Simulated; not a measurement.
# Cu2S2, PBE with spin-orbit coupling: a self-consistent calculation at fixed positions

Program: an electronic-structure code (development build), plane waves with its own PAW datasets. The cell is a known structure type with other elements put in, at an estimated volume. It was generated, and needn't be a real material.

## Input

Lengths are in Å, energies in eV and positions fractional. Keys for the starting density, mixing and convergence are left out.

```yaml
crystal:
  lattice:
    - [2.79826195, 2.79826195, 5.59652389]
    - [5.59652389, 2.79826195, 2.79826195]
    - [2.79826195, 5.59652389, 2.79826195]
  atoms:
    - { symbol: Cu, position: [0.0, 0.0, 0.0], spin: 1, spin_axis: [0.40825, 0.8165, 0.40825] }
    - { symbol: Cu, position: [0.5, 0.5, 0.5], spin: 1, spin_axis: [0.40825, 0.8165, 0.40825] }
    - { symbol: S, position: [0.125, 0.125, 0.125] }
    - { symbol: S, position: [0.625, 0.625, 0.625] }
kpoints:
  mp_grid: { grid: [5, 5, 5], shift: [0.5, 0.5, 0.5] }
magnetization:
  noncollinear: true
  spin_orbit: true
scf:
  occupations: { method: fermi_dirac }
hamiltonian:
  pseudopotentials: { kind: paw_fr }
  xc: pbe
basis:
  ecutwfc: 420
```

## Result

- Free energy: -15055.4003 eV per cell, -3763.8501 eV per atom (its zero depends on the PAW datasets)
- Energy extrapolated to zero smearing: -15055.3338 eV per cell
- Valence electrons: 50
- k-points at the start of the run: 65
- Spin: spinor wavefunctions, with every site's spin moment under 0.01 μB

Electrons near each atom are the smooth valence density's integral over a sphere (radii in Å: Cu 1.40, S 1.32). The spheres may overlap, only waves up to 11 Å⁻¹ are summed, and the values aren't ionic charges.

| Atom | Electrons |
|---|---|
| Cu 1 | 18.25 |
| Cu 2 | 18.25 |
| S 3 | 5.21 |
| S 4 | 5.21 |

Long-wave Fourier components of the smooth valence density, as its integral over the cell times exp(-iG·r), in electrons:

| h k l | d, Å | Re | Im |
|---|---|---|---|
| 2 2 2 | 3.231 | 29.9 | 5.81 |
| 1 0 1 | 3.231 | 29.9 | -5.80 |
| 1 1 0 | 3.231 | 29.9 | -5.80 |
| 0 1 1 | 3.231 | 29.9 | -5.80 |
| 1 2 1 | 2.798 | 23.6 | 0.00 |
| 2 1 1 | 2.798 | 23.6 | 0.00 |
| 1 1 2 | 2.798 | 23.6 | 0.00 |
| 3 2 3 | 1.979 | 24.0 | 0.00 |
| 2 3 3 | 1.979 | 24.0 | 0.00 |
| 3 3 2 | 1.979 | 24.0 | 0.00 |
| 0 1 -1 | 1.979 | 24.0 | 0.00 |
| 1 0 -1 | 1.979 | 24.0 | 0.00 |
| 1 -1 0 | 1.979 | 24.0 | 0.00 |
| 4 3 3 | 1.687 | 19.5 | -0.42 |

This state isn't known to be the ground state.
